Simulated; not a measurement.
# O8Cu2Al4, r2SCAN: a self-consistent calculation at fixed positions

Program: an electronic-structure code (development build), plane waves with its own PAW datasets. The cell is strained, with displaced atoms. It was generated, and needn't be a real material.

## Input

Lengths are in Å, energies in eV and positions fractional. Keys for the starting density, mixing and convergence are left out.

```yaml
crystal:
  lattice:
    - [-0.046734, 4.072135, 4.043894]
    - [4.112854, -0.149859, 4.147018]
    - [3.943142, 4.005547, 0.019854]
  atoms:
    - { symbol: O, position: [0.379568, 0.397773, 0.367415] }
    - { symbol: O, position: [0.384839, 0.886882, 0.856963] }
    - { symbol: O, position: [0.364311, 0.373395, 0.88154] }
    - { symbol: O, position: [0.86492, 0.380343, 0.873015] }
    - { symbol: O, position: [0.872717, 0.379257, 0.366192] }
    - { symbol: O, position: [0.893145, 0.87315, 0.856654] }
    - { symbol: O, position: [0.389705, 0.879583, 0.34301] }
    - { symbol: O, position: [0.891455, 0.881972, 0.370319] }
    - { symbol: Cu, position: [0.007072, 0.968345, 0.002248] }
    - { symbol: Cu, position: [0.246266, 0.25114, 0.250501] }
    - { symbol: Al, position: [0.626433, 0.625834, 0.632621] }
    - { symbol: Al, position: [0.151551, 0.632606, 0.596876] }
    - { symbol: Al, position: [0.628265, 0.606219, 0.136859] }
    - { symbol: Al, position: [0.616144, 0.126566, 0.635131] }
kpoints:
  mp_grid: { grid: [4, 4, 4], shift: [0.0, 0.5, 0.0] }
magnetization:
  spin_polarized: false
scf:
  occupations: { method: fermi_dirac, width: 0.0117 }
  lower_state_search: "off"
hamiltonian:
  pseudopotentials: { kind: paw }
  xc: r2scan
basis:
  ecutwfc: 500
```

## Result

- Free energy: -19980.5854 eV per cell, -1427.1847 eV per atom (its zero depends on the PAW datasets)
- Energy extrapolated to zero smearing: -19980.5819 eV per cell
- Valence electrons: 98
- k-points at the start of the run: 32
- Spin: not polarised

Electrons near each atom are the smooth valence density's integral over a sphere (radii in Å: O 0.95, Cu 1.40, Al 1.40). The spheres may overlap, only waves up to 11 Å⁻¹ are summed, and the values aren't ionic charges.

| Atom | Electrons |
|---|---|
| O 1 | 5.88 |
| O 2 | 5.84 |
| O 3 | 5.85 |
| O 4 | 5.77 |
| O 5 | 5.84 |
| O 6 | 5.88 |
| O 7 | 5.81 |
| O 8 | 5.84 |
| Cu 9 | 20.57 |
| Cu 10 | 20.36 |
| Al 11 | 2.70 |
| Al 12 | 3.03 |
| Al 13 | 3.15 |
| Al 14 | 2.80 |

Long-wave Fourier components of the smooth valence density, as the integral over the cell of the density times exp(-iG·r), in electrons:

| h k l | d, Å | Re | Im |
|---|---|---|---|
| 0 1 0 | 4.878 | 14.0 | -11.3 |
| 1 0 0 | 4.716 | 15.0 | -15.8 |
| 1 1 1 | 4.646 | 12.9 | 15.5 |
| 0 0 1 | 4.614 | 15.1 | -15.6 |
| 1 0 1 | 4.109 | -0.71 | -1.21 |
| 1 1 0 | 4.084 | 0.63 | 2.04 |
| 0 1 1 | 4.046 | -0.13 | 3.10 |
| 1 -1 0 | 2.962 | 28.2 | -3.53 |
| 0 1 -1 | 2.925 | 28.1 | 1.57 |
| 1 2 1 | 2.917 | 27.7 | 4.86 |
| 2 1 1 | 2.869 | 28.2 | 3.18 |
| 1 0 -1 | 2.833 | 28.0 | -1.21 |
| 1 1 2 | 2.810 | 27.8 | 4.48 |
| 1 -1 1 | 2.530 | 13.8 | -17.2 |

This state isn't known to be the ground state.
